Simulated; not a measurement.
# Al4Lu2Ge4, a composed functional: a self-consistent calculation at fixed positions

Program: an electronic-structure code (development build), plane waves with its own PAW datasets. The cell is strained, with displaced atoms. It was generated, and needn't be a real material.

## Input

Lengths are in Å, energies in eV and positions fractional. Keys for the starting density, mixing and convergence are left out.

```yaml
crystal:
  lattice:
    - [6.043017, 3.470571, -0.014535]
    - [-2.027259, 3.492949, -0.015866]
    - [4.036197, -0.039711, 6.422969]
  atoms:
    - { symbol: Al, position: [0.35231, 0.330046, 0.63163] }
    - { symbol: Al, position: [0.845188, 0.801639, 0.623021] }
    - { symbol: Al, position: [0.133402, 0.177594, 0.371332] }
    - { symbol: Al, position: [0.65595, 0.666513, 0.339238] }
    - { symbol: Lu, position: [0.025204, 0.987758, 0.988392] }
    - { symbol: Lu, position: [0.486027, 0.499063, 0.001814] }
    - { symbol: Ge, position: [0.99914, 0.632533, 0.26455] }
    - { symbol: Ge, position: [0.533446, 0.112291, 0.269262] }
    - { symbol: Ge, position: [0.484972, 0.848533, 0.714118] }
    - { symbol: Ge, position: [0.946555, 0.368278, 0.753194] }
kpoints:
  mp_grid: { grid: [3, 5, 3], shift: [0.5, 0.5, 0.0] }
magnetization:
  spin_polarized: false
scf:
  occupations: { method: fermi_dirac }
  lower_state_search: "off"
hamiltonian:
  pseudopotentials: { kind: paw }
  xc: { exchange: r2scan, correlation: pbesol }
basis:
  ecutwfc: 500
```

## Result

- Free energy: -48916.5029 eV per cell, -4891.6503 eV per atom (its zero depends on the PAW datasets)
- Energy extrapolated to zero smearing: -48916.4580 eV per cell
- Valence electrons: 118
- k-points at the start of the run: 23
- Spin: not polarised

Electrons near each atom are the smooth valence density's integral over a sphere (radii in Å: Al 1.40, Lu 1.40, Ge 1.40). The spheres may overlap, only waves up to 11 Å⁻¹ are summed, and the values aren't ionic charges.

| Atom | Electrons |
|---|---|
| Al 1 | 2.43 |
| Al 2 | 2.49 |
| Al 3 | 2.29 |
| Al 4 | 2.68 |
| Lu 5 | 22.90 |
| Lu 6 | 22.87 |
| Ge 7 | 13.70 |
| Ge 8 | 13.60 |
| Ge 9 | 13.66 |
| Ge 10 | 13.46 |

Long-wave Fourier components of the smooth valence density, as its integral over the cell times exp(-iG·r), in electrons:

| h k l | d, Å | Re | Im |
|---|---|---|---|
| 0 0 1 | 6.422 | 34.3 | 0.93 |
| 1 0 0 | 6.136 | -0.45 | 0.43 |
| 1 0 1 | 6.114 | 3.12 | -4.35 |
| 0 1 -1 | 3.861 | -2.32 | -0.03 |
| 0 1 0 | 3.844 | -0.38 | 3.33 |
| 1 0 -1 | 3.655 | 2.43 | -5.63 |
| 1 0 2 | 3.641 | -1.70 | -1.90 |
| 1 -1 1 | 3.501 | 12.6 | -1.92 |
| 1 1 0 | 3.487 | 12.3 | -2.60 |
| 2 0 1 | 3.484 | 17.5 | -3.18 |
| 0 0 2 | 3.211 | -4.16 | 2.39 |
| 1 -1 2 | 3.080 | 69.3 | -1.04 |
| 1 1 -1 | 3.076 | 6.50 | -4.69 |
| 2 0 0 | 3.068 | 69.5 | 1.67 |

This state isn't known to be the ground state.
